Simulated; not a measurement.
# NaO3Fe2, r2SCANh: a self-consistent calculation at fixed positions

Program: an electronic-structure code (development build), plane waves with its own PAW datasets. The cell matches entry 1529899 of the Crystallography Open Database, at 1.017 times its volume per atom.

## Input

Lengths are in Å, energies in eV and positions fractional. Keys for the starting density, mixing and convergence are left out.

```yaml
crystal:
  lattice:
    - [3.063859, 0.0, 0.0]
    - [-1.531929, 2.65338, 0.0]
    - [0.0, 0.0, 7.821035]
  atoms:
    - { symbol: Na, position: [0.0, 0.0, 0.5], spin: 0.0 }
    - { symbol: O, position: [0.33333, 0.66667, 0.665], spin: 0.0 }
    - { symbol: O, position: [0.66667, 0.33333, 0.335], spin: 0.0 }
    - { symbol: O, position: [0.0, 0.0, 0.0], spin: 0.0 }
    - { symbol: Fe, position: [0.33333, 0.66667, 0.1647], spin: 4.0 }
    - { symbol: Fe, position: [0.66667, 0.33333, 0.8353], spin: 4.0 }
kpoints:
  mp_grid: { grid: [4, 4, 1], shift: [0, 0, 0] }
magnetization:
  spin_polarized: true
scf:
  occupations: { method: fermi_dirac }
hamiltonian:
  pseudopotentials: { kind: paw }
  xc: r2scanh
basis:
  ecutwfc: 500
```

## Result

The hybrid ran on the mesh above. Its free energy and density were then corrected to a 7×7×3 mesh, by adding the change that an r2SCAN run showed between the two meshes.

- Free energy: -12164.5229 eV per cell, -2027.4205 eV per atom (its zero depends on the PAW datasets)
- Valence electrons: 59
- Spin: collinear
- Total spin moment of the cell: about 9.0 μB

Electrons near each atom are the smooth valence density's integral over a sphere (radii in Å: Na 1.40, O 0.95, Fe 1.40). The spheres may overlap, only waves up to 11 Å⁻¹ are summed, and the values aren't ionic charges. The spin moments are the program's own, from other spheres that don't overlap.

| Atom | Electrons | Spin moment, μB |
|---|---|---|
| Na 1 | 8.90 | 0.01 |
| O 2 | 5.65 | 0.38 |
| O 3 | 5.65 | 0.38 |
| O 4 | 5.73 | 0.30 |
| Fe 5 | 15.14 | 3.82 |
| Fe 6 | 15.14 | 3.82 |

Long-wave Fourier components of the smooth valence density, as its integral over the cell times exp(-iG·r), in electrons:

| h k l | d, Å | Re | Im |
|---|---|---|---|
| 0 0 1 | 7.821 | 6.55 | 0.00 |
| 0 0 2 | 3.910 | -4.65 | 0.00 |
| 0 1 0 | 2.653 | -4.11 | 0.03 |
| 1 0 0 | 2.653 | -4.13 | 0.00 |
| 1 -1 0 | 2.653 | -4.11 | -0.03 |
| 0 0 3 | 2.607 | -14.7 | 0.00 |
| 1 0 1 | 2.513 | -14.6 | 0.00 |
| 1 0 -1 | 2.513 | 3.73 | 0.00 |
| 1 -1 1 | 2.513 | 3.72 | -0.05 |
| 1 -1 -1 | 2.513 | -14.5 | 0.00 |
| 0 1 1 | 2.513 | 3.72 | 0.05 |
| 0 1 -1 | 2.513 | -14.5 | 0.00 |
| 1 0 2 | 2.196 | -3.93 | 0.00 |
| 1 0 -2 | 2.196 | 34.2 | 0.00 |

This state isn't known to be the ground state. A hybrid can settle in a wrong state on a partly filled d or f shell, so these values are doubtful.
